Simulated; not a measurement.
# SbO6EuBa2, a composed functional: a self-consistent calculation at fixed positions

Program: an electronic-structure code (development build), plane waves with its own PAW datasets. The cell is a slab in vacuum. It was generated, and needn't be a real material.

## Input

Lengths are in Å, energies in eV and positions fractional. Keys for the starting density, mixing and convergence are left out.

```yaml
crystal:
  lattice:
    - [6.004392, 0.0, 0.0]
    - [3.002104, 5.19885, 0.0]
    - [0.0, 0.0, 15.923842]
  atoms:
    - { symbol: Sb, position: [0.035696, 0.059707, 0.033197] }
    - { symbol: O, position: [0.537721, 0.536185, 0.280161] }
    - { symbol: O, position: [0.883947, 0.35432, 0.104532] }
    - { symbol: O, position: [0.883798, 0.887454, 0.10541] }
    - { symbol: O, position: [0.542789, 0.059898, 0.272853] }
    - { symbol: O, position: [0.358912, 0.886326, 0.104196] }
    - { symbol: O, position: [0.032262, 0.542823, 0.275958] }
    - { symbol: Eu, position: [0.708598, 0.716422, 0.189661] }
    - { symbol: Ba, position: [0.365415, 0.373915, 0.108247] }
    - { symbol: Ba, position: [0.013533, 0.041735, 0.267986] }
kpoints:
  mp_grid: { grid: [4, 4, 1], shift: [0.0, 0.0, 0.0] }
magnetization:
  spin_polarized: false
scf:
  occupations: { method: fermi_dirac }
  lower_state_search: "off"
hamiltonian:
  pseudopotentials: { kind: paw }
  xc: { exchange: pbe, correlation: lyp }
basis:
  ecutwfc: 420
```

## Result

- Free energy: -30536.4719 eV per cell, -3053.6472 eV per atom (its zero depends on the PAW datasets)
- Energy extrapolated to zero smearing: -30536.1293 eV per cell
- Valence electrons: 88
- k-points at the start of the run: 10
- Spin: not polarised

Electrons near each atom are the smooth valence density's integral over a sphere (radii in Å: Sb 1.40, O 0.95, Eu 1.40, Ba 1.40). The spheres may overlap, only waves up to 11 Å⁻¹ are summed, and the values aren't ionic charges.

| Atom | Electrons |
|---|---|
| Sb 1 | 13.46 |
| O 2 | 5.39 |
| O 3 | 5.72 |
| O 4 | 5.67 |
| O 5 | 5.44 |
| O 6 | 5.66 |
| O 7 | 5.44 |
| Eu 8 | 14.98 |
| Ba 9 | 7.31 |
| Ba 10 | 7.30 |

Long-wave Fourier components of the smooth valence density, as its integral over the cell times exp(-iG·r), in electrons:

| h k l | d, Å | Re | Im |
|---|---|---|---|
| 0 0 1 | 15.924 | 37.7 | -62.6 |
| 0 0 2 | 7.962 | -17.4 | -33.4 |
| 0 0 3 | 5.308 | -1.81 | -1.72 |
| 1 0 0 | 5.200 | 9.78 | 9.78 |
| 1 1 0 | 5.200 | 0.37 | -10.8 |
| 0 1 0 | 5.199 | 9.45 | 6.09 |
| 1 0 1 | 4.943 | 22.2 | 0.39 |
| 1 0 -1 | 4.943 | -0.51 | 1.18 |
| 1 1 1 | 4.943 | 0.73 | -1.63 |
| 1 1 -1 | 4.943 | 10.8 | -15.6 |
| 0 1 1 | 4.942 | 19.9 | -1.06 |
| 0 1 -1 | 4.942 | 1.83 | -0.16 |
| 1 0 2 | 4.354 | 17.5 | -15.6 |
| 1 0 -2 | 4.354 | 6.34 | -8.58 |

This state isn't known to be the ground state.
